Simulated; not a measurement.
# MnI2, PBE: a self-consistent calculation at fixed positions

Program: an electronic-structure code (development build), plane waves with its own PAW datasets. The cell is disordered. It was generated, and needn't be a real material.

## Input

Lengths are in Å, energies in eV and positions fractional. Keys for the starting density, mixing and convergence are left out.

```yaml
crystal:
  lattice:
    - [5.74767, 0.295292, -0.284811]
    - [-0.594232, 4.274963, 0.638409]
    - [0.406346, 0.247581, 4.481597]
  atoms:
    - { symbol: Mn, position: [0.162594, 0.538938, 0.618698] }
    - { symbol: I, position: [0.623841, 0.250256, 0.498601] }
    - { symbol: I, position: [0.893217, 0.894597, 0.05865] }
kpoints:
  mp_grid: { grid: [3, 4, 4], shift: [0.5, 0.0, 0.5] }
magnetization:
  spin_polarized: false
scf:
  occupations: { method: fermi_dirac }
  lower_state_search: "off"
hamiltonian:
  pseudopotentials: { kind: paw }
  xc: pbe
basis:
  ecutwfc: 420
```

## Result

- Free energy: -18920.2249 eV per cell, -6306.7416 eV per atom (its zero depends on the PAW datasets)
- Energy extrapolated to zero smearing: -18920.0065 eV per cell
- Valence electrons: 49
- k-points at the start of the run: 24
- Spin: not polarised

Electrons near each atom are the smooth valence density's integral over a sphere (radii in Å: Mn 1.40, I 1.40). The spheres may overlap, only waves up to 11 Å⁻¹ are summed, and the values aren't ionic charges.

| Atom | Electrons |
|---|---|
| Mn 1 | 13.66 |
| I 2 | 15.02 |
| I 3 | 14.98 |

Long-wave Fourier components of the smooth valence density, as its integral over the cell times exp(-iG·r), in electrons:

| h k l | d, Å | Re | Im |
|---|---|---|---|
| 1 0 0 | 5.726 | 7.91 | 7.81 |
| 0 0 1 | 4.419 | -9.89 | 3.57 |
| 0 1 0 | 4.263 | -1.73 | -2.00 |
| 1 0 1 | 3.609 | 21.6 | 6.52 |
| 1 -1 0 | 3.602 | -4.62 | -0.34 |
| 0 1 1 | 3.413 | 16.7 | 5.15 |
| 1 0 -1 | 3.397 | 2.92 | 4.68 |
| 1 1 0 | 3.263 | 6.87 | 28.4 |
| 1 -1 -1 | 2.977 | 26.6 | 10.4 |
| 1 1 1 | 2.889 | -5.55 | -8.21 |
| 2 0 0 | 2.863 | -2.10 | -9.30 |
| 0 1 -1 | 2.810 | 13.7 | 22.4 |
| 1 -1 1 | 2.637 | 15.0 | -6.26 |
| 2 -1 0 | 2.499 | 17.0 | 14.4 |

This state isn't known to be the ground state.
